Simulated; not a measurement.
# Cu4Nd2, r2SCAN: a self-consistent calculation at fixed positions

Program: an electronic-structure code (development build), plane waves with its own PAW datasets. The cell is strained, with displaced atoms. It was generated, and needn't be a real material.

## Input

Lengths are in Å, energies in eV and positions fractional. Keys for the starting density, mixing and convergence are left out.

```yaml
crystal:
  lattice:
    - [-2.214187, 3.517894, 3.746665]
    - [4.469322, 0.02955, -0.003812]
    - [2.261587, 3.595273, -3.792]
  atoms:
    - { symbol: Cu, position: [0.20649, 0.166744, 0.882009] }
    - { symbol: Cu, position: [0.618675, 0.134785, 0.312728] }
    - { symbol: Cu, position: [0.767755, 0.843138, 0.121551] }
    - { symbol: Cu, position: [0.374348, 0.83321, 0.712578] }
    - { symbol: Nd, position: [0.802562, 0.561092, 0.688612] }
    - { symbol: Nd, position: [0.216361, 0.468493, 0.291178] }
kpoints:
  mp_grid: { grid: [4, 5, 4], shift: [0.5, 0.0, 0.5] }
magnetization:
  spin_polarized: false
scf:
  occupations: { method: fermi_dirac }
  lower_state_search: standard
hamiltonian:
  pseudopotentials: { kind: paw }
  xc: r2scan
basis:
  ecutwfc: 500
```

## Result

- Free energy: -41210.5402 eV per cell, -6868.4234 eV per atom (its zero depends on the PAW datasets)
- Energy extrapolated to zero smearing: -41210.1588 eV per cell
- Valence electrons: 104
- k-points at the start of the run: 40
- Spin: not polarised

Electrons near each atom are the smooth valence density's integral over a sphere (radii in Å: Cu 1.40, Nd 1.40). The spheres may overlap, only waves up to 11 Å⁻¹ are summed, and the values aren't ionic charges.

| Atom | Electrons |
|---|---|
| Cu 1 | 18.49 |
| Cu 2 | 18.55 |
| Cu 3 | 18.50 |
| Cu 4 | 18.54 |
| Nd 5 | 11.52 |
| Nd 6 | 11.54 |

Long-wave Fourier components of the smooth valence density, as its integral over the cell times exp(-iG·r), in electrons:

| h k l | d, Å | Re | Im |
|---|---|---|---|
| 0 0 1 | 5.205 | 7.94 | 0.14 |
| 1 0 0 | 5.139 | -12.7 | -0.35 |
| 1 -1 -1 | 3.846 | 13.1 | 2.25 |
| 0 1 0 | 3.841 | 19.4 | 2.88 |
| 0 1 1 | 3.807 | 0.92 | -1.97 |
| 1 0 -1 | 3.767 | -17.1 | -4.70 |
| 1 -1 0 | 3.762 | -1.29 | 5.83 |
| 1 0 1 | 3.556 | 37.2 | 0.12 |
| 1 -1 -2 | 2.689 | 17.5 | -0.17 |
| 0 1 -1 | 2.669 | 16.8 | 2.03 |
| 1 1 0 | 2.667 | -22.0 | 0.37 |
| 2 -1 -1 | 2.655 | -19.9 | -3.73 |
| 0 1 2 | 2.635 | 34.5 | -0.96 |
| 1 1 1 | 2.616 | 32.9 | 0.06 |

This state isn't known to be the ground state.
